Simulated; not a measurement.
# Er2Ni2B6, PBE: a self-consistent calculation at fixed positions

Program: an electronic-structure code (development build), plane waves with its own PAW datasets. The cell is a known structure type with other elements put in, then strained and with its atoms displaced. It was generated, and needn't be a real material.

## Input

Lengths are in Å, energies in eV and positions fractional. Keys for the starting density, mixing and convergence are left out.

```yaml
crystal:
  lattice:
    - [3.49626, -0.008665, 0.054139]
    - [1.77131, -9.217572, 0.172479]
    - [-0.054362, 0.054578, -3.346943]
  atoms:
    - { symbol: Er, position: [0.330502, 0.340168, 0.513576] }
    - { symbol: Er, position: [0.667577, 0.659117, 0.484301] }
    - { symbol: Ni, position: [0.124754, 0.770573, 0.999342] }
    - { symbol: Ni, position: [0.900263, 0.221945, 0.002049] }
    - { symbol: B, position: [0.045324, 0.892544, 0.491534] }
    - { symbol: B, position: [0.942886, 0.110293, 0.502701] }
    - { symbol: B, position: [0.215532, 0.563308, 0.995454] }
    - { symbol: B, position: [0.788034, 0.438194, 0.004183] }
    - { symbol: B, position: [0.432765, 0.11227, 0.996118] }
    - { symbol: B, position: [0.560204, 0.8912, 0.983078] }
kpoints:
  mp_grid: { grid: [5, 2, 5], shift: [0.0, 0.0, 0.5] }
magnetization:
  spin_polarized: false
scf:
  occupations: { method: fermi_dirac }
  lower_state_search: "off"
hamiltonian:
  pseudopotentials: { kind: paw }
  xc: pbe
basis:
  ecutwfc: 420
```

## Result

- Free energy: -36783.8142 eV per cell, -3678.3814 eV per atom (its zero depends on the PAW datasets)
- Energy extrapolated to zero smearing: -36783.3326 eV per cell
- Valence electrons: 98
- k-points at the start of the run: 26
- Spin: not polarised

Electrons near each atom are the smooth valence density's integral over a sphere (radii in Å: Er 1.40, Ni 1.38, B 1.15). The spheres may overlap, only waves up to 11 Å⁻¹ are summed, and the values aren't ionic charges.

| Atom | Electrons |
|---|---|
| Er 1 | 20.44 |
| Er 2 | 20.46 |
| Ni 3 | 18.76 |
| Ni 4 | 18.81 |
| B 5 | 2.69 |
| B 6 | 2.77 |
| B 7 | 2.96 |
| B 8 | 2.89 |
| B 9 | 2.70 |
| B 10 | 2.61 |

Long-wave Fourier components of the smooth valence density, as its integral over the cell times exp(-iG·r), in electrons:

| h k l | d, Å | Re | Im |
|---|---|---|---|
| 0 1 0 | 9.210 | -13.8 | 0.01 |
| 0 2 0 | 4.605 | -40.5 | -1.56 |
| 1 1 0 | 3.436 | 7.48 | -1.30 |
| 1 0 0 | 3.431 | 7.37 | -1.79 |
| 0 0 1 | 3.344 | 0.83 | -0.19 |
| 0 1 -1 | 3.176 | 15.6 | -0.03 |
| 0 1 1 | 3.112 | 19.5 | 0.34 |
| 0 3 0 | 3.070 | 13.6 | -0.57 |
| 1 2 0 | 3.043 | 13.1 | 0.83 |
| 1 -1 0 | 3.032 | 13.5 | 1.62 |
| 0 2 -1 | 2.748 | -9.37 | -1.36 |
| 0 2 1 | 2.666 | -13.9 | -0.96 |
| 1 3 0 | 2.541 | -36.7 | -0.07 |
| 1 -2 0 | 2.530 | -35.7 | 2.87 |

This state isn't known to be the ground state.
